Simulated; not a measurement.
# GaNb4S8, revPBE: a self-consistent calculation at fixed positions

Program: an electronic-structure code (development build), plane waves with its own PAW datasets. The cell is a slab in vacuum. It was generated, and needn't be a real material.

## Input

Lengths are in Å, energies in eV and positions fractional. Keys for the starting density, mixing and convergence are left out.

```yaml
crystal:
  lattice:
    - [7.281951, 0.0, 0.0]
    - [4.113161, -5.96459, 0.0]
    - [0.0, 0.0, 16.362681]
  atoms:
    - { symbol: Ga, position: [0.096668, 0.088152, 0.091387] }
    - { symbol: Nb, position: [0.883109, 0.942444, 0.301406] }
    - { symbol: Nb, position: [0.467666, 0.929785, 0.303454] }
    - { symbol: Nb, position: [0.903085, 0.500186, 0.30321] }
    - { symbol: Nb, position: [0.755944, 0.770646, 0.156453] }
    - { symbol: S, position: [0.568173, 0.608159, 0.22039] }
    - { symbol: S, position: [0.105203, 0.608423, 0.221019] }
    - { symbol: S, position: [0.578107, 0.137354, 0.21845] }
    - { symbol: S, position: [0.433198, 0.431325, 0.057279] }
    - { symbol: S, position: [0.915113, 0.922367, 0.046251] }
    - { symbol: S, position: [0.456879, 0.915345, 0.04226] }
    - { symbol: S, position: [0.903194, 0.457367, 0.044559] }
    - { symbol: S, position: [0.081953, 0.115507, 0.234324] }
kpoints:
  mp_grid: { grid: [3, 3, 1], shift: [0.5, 0.5, 0.0] }
magnetization:
  spin_polarized: false
scf:
  occupations: { method: fermi_dirac }
  lower_state_search: "off"
hamiltonian:
  pseudopotentials: { kind: paw }
  xc: revpbe
basis:
  ecutwfc: 420
```

## Result

- Free energy: -29251.3185 eV per cell, -2250.1014 eV per atom (its zero depends on the PAW datasets)
- Energy extrapolated to zero smearing: -29251.0551 eV per cell
- Valence electrons: 113
- k-points at the start of the run: 5
- Spin: not polarised

Electrons near each atom are the smooth valence density's integral over a sphere (radii in Å: Ga 1.40, Nb 1.40, S 1.32). The spheres may overlap, only waves up to 11 Å⁻¹ are summed, and the values aren't ionic charges.

| Atom | Electrons |
|---|---|
| Ga 1 | 12.15 |
| Nb 2 | 11.36 |
| Nb 3 | 11.28 |
| Nb 4 | 11.30 |
| Nb 5 | 11.44 |
| S 6 | 5.40 |
| S 7 | 5.51 |
| S 8 | 5.52 |
| S 9 | 4.77 |
| S 10 | 5.10 |
| S 11 | 5.15 |
| S 12 | 5.13 |
| S 13 | 5.44 |

Long-wave Fourier components of the smooth valence density, as the integral over the cell of the density times exp(-iG·r), in electrons:

| h k l | d, Å | Re | Im |
|---|---|---|---|
| 0 0 1 | 16.363 | 31.8 | -83.1 |
| 0 0 2 | 8.181 | -29.8 | -19.5 |
| 1 1 0 | 6.431 | -18.3 | -10.8 |
| 1 0 0 | 5.995 | 14.4 | 16.4 |
| 1 1 1 | 5.985 | -4.47 | 10.7 |
| 1 1 -1 | 5.985 | 7.70 | -22.4 |
| 0 1 0 | 5.965 | 18.7 | 13.8 |
| 1 0 1 | 5.629 | 19.9 | -11.5 |
| 1 0 -1 | 5.629 | -10.3 | 8.79 |
| 0 1 1 | 5.604 | 18.0 | -14.1 |
| 0 1 -1 | 5.604 | -7.59 | 12.9 |
| 0 0 3 | 5.454 | 16.7 | 6.17 |
| 1 1 2 | 5.056 | 8.29 | -5.68 |
| 1 1 -2 | 5.056 | 16.5 | -0.05 |

This state isn't known to be the ground state.
